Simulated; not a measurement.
# Rb2Br2, a composed functional: a self-consistent calculation at fixed positions

Program: an electronic-structure code (development build), plane waves with its own PAW datasets. The cell is strained, with displaced atoms. It was generated, and needn't be a real material.

## Input

Lengths are in Å, energies in eV and positions fractional. Keys for the starting density, mixing and convergence are left out.

```yaml
crystal:
  lattice:
    - [-3.465413, 0.01384, 3.466469]
    - [3.443175, -0.004777, 3.444232]
    - [-0.018618, 6.983359, 0.009063]
  atoms:
    - { symbol: Rb, position: [0.011895, 0.98859, 0.009141] }
    - { symbol: Rb, position: [0.506335, 0.493577, 0.499956] }
    - { symbol: Br, position: [0.002385, 0.997202, 0.501916] }
    - { symbol: Br, position: [0.494637, 0.521274, 0.995012] }
kpoints:
  mp_grid: { grid: [4, 4, 3], shift: [0.5, 0.0, 0.5] }
magnetization:
  spin_polarized: false
scf:
  occupations: { method: fermi_dirac }
  lower_state_search: "off"
hamiltonian:
  pseudopotentials: { kind: paw }
  xc: { exchange: { rpw86: 0.32, slater: 0.68 }, correlation: pbe }
basis:
  ecutwfc: 420
```

## Result

- Free energy: -11788.9884 eV per cell, -2947.2471 eV per atom (its zero depends on the PAW datasets)
- Energy extrapolated to zero smearing: -11788.9884 eV per cell
- Valence electrons: 32
- k-points at the start of the run: 24
- Spin: not polarised

Electrons near each atom are the smooth valence density's integral over a sphere (radii in Å: Rb 1.40, Br 1.40). The spheres may overlap, only waves up to 11 Å⁻¹ are summed, and the values aren't ionic charges.

| Atom | Electrons |
|---|---|
| Rb 1 | 7.44 |
| Rb 2 | 7.44 |
| Br 3 | 6.05 |
| Br 4 | 6.05 |

Long-wave Fourier components of the smooth valence density, as its integral over the cell times exp(-iG·r), in electrons:

| h k l | d, Å | Re | Im |
|---|---|---|---|
| 0 0 1 | 6.983 | -0.01 | -0.16 |
| 1 0 0 | 4.902 | -0.01 | -0.48 |
| 0 1 0 | 4.870 | 0.04 | 0.99 |
| 1 0 1 | 4.023 | 2.38 | -1.13 |
| 1 0 -1 | 4.001 | 2.42 | -0.32 |
| 0 1 -1 | 3.998 | 2.44 | 1.53 |
| 0 1 1 | 3.991 | 2.45 | 0.73 |
| 0 0 2 | 3.492 | 17.3 | -0.42 |
| 1 1 0 | 3.455 | 17.1 | -0.37 |
| 1 -1 0 | 3.454 | 17.0 | -0.61 |
| 1 -1 1 | 3.103 | -0.13 | 0.20 |
| 1 1 1 | 3.100 | -0.01 | -0.46 |
| 1 1 -1 | 3.094 | -0.03 | -0.20 |
| 1 -1 -1 | 3.090 | -0.03 | 0.45 |

This state isn't known to be the ground state.
